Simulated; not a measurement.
# FeSnAg2Au4, PBE: a self-consistent calculation at fixed positions

Program: an electronic-structure code (development build), plane waves with its own PAW datasets. The cell is a known structure type with other elements put in, at an estimated volume. It was generated, and needn't be a real material.

## Input

Lengths are in Å, energies in eV and positions fractional. Keys for the starting density, mixing and convergence are left out.

```yaml
crystal:
  lattice:
    - [0.0, 5.532549, 0.0]
    - [5.532549, 0.0, 0.0]
    - [2.766274, 2.766274, -5.281946]
  atoms:
    - { symbol: Fe, position: [0.0, 0.0, 0.0] }
    - { symbol: Sn, position: [0.5, 0.5, 0.0] }
    - { symbol: Ag, position: [0.25, 0.75, 0.5] }
    - { symbol: Ag, position: [0.75, 0.25, 0.5] }
    - { symbol: Au, position: [0.377, 0.377, 0.736] }
    - { symbol: Au, position: [0.623, 0.113, 0.264] }
    - { symbol: Au, position: [0.887, 0.887, 0.736] }
    - { symbol: Au, position: [0.113, 0.623, 0.264] }
kpoints:
  mp_grid: { grid: [4, 4, 4], shift: [0.0, 0.0, 0.0] }
magnetization:
  spin_polarized: false
scf:
  occupations: { method: fermi_dirac }
  lower_state_search: "off"
hamiltonian:
  pseudopotentials: { kind: paw }
  xc: pbe
basis:
  ecutwfc: 420
```

## Result

- Free energy: -78270.9312 eV per cell, -9783.8664 eV per atom (its zero depends on the PAW datasets)
- Energy extrapolated to zero smearing: -78270.7914 eV per cell
- Valence electrons: 144
- k-points at the start of the run: 13
- Spin: not polarised

Electrons near each atom are the smooth valence density's integral over a sphere (radii in Å: Fe 1.40, Sn 1.40, Ag 1.40, Au 1.40). The spheres may overlap, only waves up to 11 Å⁻¹ are summed, and the values aren't ionic charges.

| Atom | Electrons |
|---|---|
| Fe 1 | 15.88 |
| Sn 2 | 12.74 |
| Ag 3 | 18.91 |
| Ag 4 | 18.91 |
| Au 5 | 18.32 |
| Au 6 | 18.32 |
| Au 7 | 18.32 |
| Au 8 | 18.32 |

Long-wave Fourier components of the smooth valence density, as its integral over the cell times exp(-iG·r), in electrons:

| h k l | d, Å | Re | Im |
|---|---|---|---|
| 0 0 1 | 5.282 | -12.9 | 0.00 |
| 0 1 0 | 4.901 | 4.20 | 0.00 |
| 0 1 1 | 4.901 | 4.20 | 0.00 |
| 1 0 0 | 4.901 | 4.20 | 0.00 |
| 1 0 1 | 4.901 | 4.20 | 0.00 |
| 1 1 1 | 3.912 | -6.69 | 0.00 |
| 1 -1 0 | 3.912 | -6.69 | 0.00 |
| 1 -1 1 | 3.144 | 46.1 | 48.4 |
| 1 -1 -1 | 3.144 | 46.1 | -48.4 |
| 1 1 0 | 3.144 | 46.1 | 48.4 |
| 1 1 2 | 3.144 | 46.1 | -48.4 |
| 0 1 2 | 2.971 | 2.18 | 0.00 |
| 0 1 -1 | 2.971 | 2.18 | 0.00 |
| 1 0 2 | 2.971 | 2.18 | 0.00 |

This state isn't known to be the ground state.
